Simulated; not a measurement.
# OsLu2Se4, r2SCAN: a self-consistent calculation at fixed positions

Program: an electronic-structure code (development build), plane waves with its own PAW datasets. The cell is a known structure type with other elements put in, at an estimated volume. It was generated, and needn't be a real material.

## Input

Lengths are in Å, energies in eV and positions fractional. Keys for the starting density, mixing and convergence are left out.

```yaml
crystal:
  lattice:
    - [0.0, 3.642807, 0.0]
    - [3.254891, -1.821404, 0.0]
    - [0.320444, 0.0, -12.237416]
  atoms:
    - { symbol: Os, position: [0.0, 0.0, 0.0] }
    - { symbol: Lu, position: [0.9543, 0.9086, 0.7408] }
    - { symbol: Lu, position: [0.0457, 0.0914, 0.2592] }
    - { symbol: Se, position: [0.3355, 0.671, 0.6375] }
    - { symbol: Se, position: [0.6645, 0.329, 0.3625] }
    - { symbol: Se, position: [0.338, 0.676, 0.1108] }
    - { symbol: Se, position: [0.662, 0.324, 0.8892] }
kpoints:
  mp_grid: { grid: [6, 6, 2], shift: [0.0, 0.0, 0.5] }
magnetization:
  spin_polarized: false
scf:
  occupations: { method: fermi_dirac }
  lower_state_search: "off"
hamiltonian:
  pseudopotentials: { kind: paw }
  xc: r2scan
basis:
  ecutwfc: 500
```

## Result

- Free energy: -62803.4592 eV per cell, -8971.9227 eV per atom (its zero depends on the PAW datasets)
- Energy extrapolated to zero smearing: -62803.4555 eV per cell
- Valence electrons: 130
- k-points at the start of the run: 21
- Spin: not polarised

Electrons near each atom are the smooth valence density's integral over a sphere (radii in Å: Os 1.40, Lu 1.40, Se 1.40). The spheres may overlap, only waves up to 11 Å⁻¹ are summed, and the values aren't ionic charges.

| Atom | Electrons |
|---|---|
| Os 1 | 15.06 |
| Lu 2 | 23.36 |
| Lu 3 | 23.36 |
| Se 4 | 15.51 |
| Se 5 | 15.51 |
| Se 6 | 15.47 |
| Se 7 | 15.47 |

Long-wave Fourier components of the smooth valence density, as its integral over the cell times exp(-iG·r), in electrons:

| h k l | d, Å | Re | Im |
|---|---|---|---|
| 0 0 1 | 12.237 | 16.2 | 0.00 |
| 0 0 2 | 6.119 | -29.9 | 0.00 |
| 0 0 3 | 4.079 | 27.9 | 0.00 |
| 0 1 0 | 3.254 | 18.9 | 0.00 |
| 1 0 0 | 3.179 | 20.3 | 0.00 |
| 1 -1 0 | 3.179 | 20.3 | 0.00 |
| 0 1 1 | 3.165 | -14.4 | 0.00 |
| 0 1 -1 | 3.124 | 28.6 | 0.00 |
| 1 0 1 | 3.086 | -1.47 | 0.00 |
| 1 -1 -1 | 3.086 | -1.47 | 0.00 |
| 1 0 -1 | 3.067 | 13.3 | 0.00 |
| 1 -1 1 | 3.067 | 13.3 | 0.00 |
| 0 0 4 | 3.059 | 1.59 | 0.00 |
| 0 1 2 | 2.905 | 20.2 | 0.00 |

This state isn't known to be the ground state.
